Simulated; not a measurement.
# H8Na2Ga2, PBE: a self-consistent calculation at fixed positions

Program: an electronic-structure code (development build), plane waves with its own PAW datasets. The cell is strained, with displaced atoms. It was generated, and needn't be a real material.

## Input

Lengths are in Å, energies in eV and positions fractional. Keys for the starting density, mixing and convergence are left out.

```yaml
crystal:
  lattice:
    - [3.556204, 3.260366, 0.009036]
    - [3.566594, -3.271667, 0.012745]
    - [-0.021848, 0.004046, -7.18692]
  atoms:
    - { symbol: H, position: [0.177994, 0.201378, 0.749543] }
    - { symbol: H, position: [0.823948, 0.800746, 0.248171] }
    - { symbol: H, position: [0.199216, 0.171853, 0.247526] }
    - { symbol: H, position: [0.796956, 0.826595, 0.755067] }
    - { symbol: H, position: [0.687888, 0.313328, 0.578247] }
    - { symbol: H, position: [0.307991, 0.690089, 0.068865] }
    - { symbol: H, position: [0.316713, 0.685729, 0.426302] }
    - { symbol: H, position: [0.694186, 0.310023, 0.928367] }
    - { symbol: Na, position: [0.34916, 0.642592, 0.752777] }
    - { symbol: Na, position: [0.647725, 0.357928, 0.24565] }
    - { symbol: Ga, position: [0.842674, 0.158677, 0.750319] }
    - { symbol: Ga, position: [0.159832, 0.836753, 0.252951] }
kpoints:
  mp_grid: { grid: [4, 4, 3], shift: [0.0, 0.0, 0.0] }
magnetization:
  spin_polarized: false
scf:
  occupations: { method: fermi_dirac }
  lower_state_search: "off"
hamiltonian:
  pseudopotentials: { kind: paw }
  xc: pbe
basis:
  ecutwfc: 420
```

## Result

- Free energy: -10666.9691 eV per cell, -888.9141 eV per atom (its zero depends on the PAW datasets)
- Energy extrapolated to zero smearing: -10666.9691 eV per cell
- Valence electrons: 52
- k-points at the start of the run: 26
- Spin: not polarised

Electrons near each atom are the smooth valence density's integral over a sphere (radii in Å: H 0.66, Na 1.40, Ga 1.40). The spheres may overlap, only waves up to 11 Å⁻¹ are summed, and the values aren't ionic charges.

| Atom | Electrons |
|---|---|
| H 1 | 0.66 |
| H 2 | 0.66 |
| H 3 | 0.66 |
| H 4 | 0.67 |
| H 5 | 0.68 |
| H 6 | 0.68 |
| H 7 | 0.68 |
| H 8 | 0.68 |
| Na 9 | 8.18 |
| Na 10 | 8.18 |
| Ga 11 | 12.45 |
| Ga 12 | 12.42 |

Long-wave Fourier components of the smooth valence density, as the integral over the cell of the density times exp(-iG·r), in electrons:

| h k l | d, Å | Re | Im |
|---|---|---|---|
| 0 0 1 | 7.187 | 0.27 | 0.05 |
| 0 1 0 | 4.822 | 2.09 | 0.17 |
| 1 0 0 | 4.806 | 2.87 | -0.16 |
| 0 1 -1 | 4.013 | -7.96 | -0.45 |
| 1 0 -1 | 4.001 | 6.92 | 0.03 |
| 0 1 1 | 3.995 | 7.45 | 0.03 |
| 1 0 1 | 3.989 | -7.33 | 0.48 |
| 0 0 2 | 3.593 | -35.1 | 0.26 |
| 1 1 0 | 3.561 | 34.7 | 0.21 |
| 1 -1 0 | 3.266 | -10.7 | 0.17 |
| 1 1 -1 | 3.199 | 0.49 | 0.02 |
| 1 1 1 | 3.183 | -0.17 | 0.02 |
| 1 -1 1 | 2.975 | -28.8 | 0.26 |
| 1 -1 -1 | 2.972 | 28.6 | -0.08 |

This state isn't known to be the ground state.
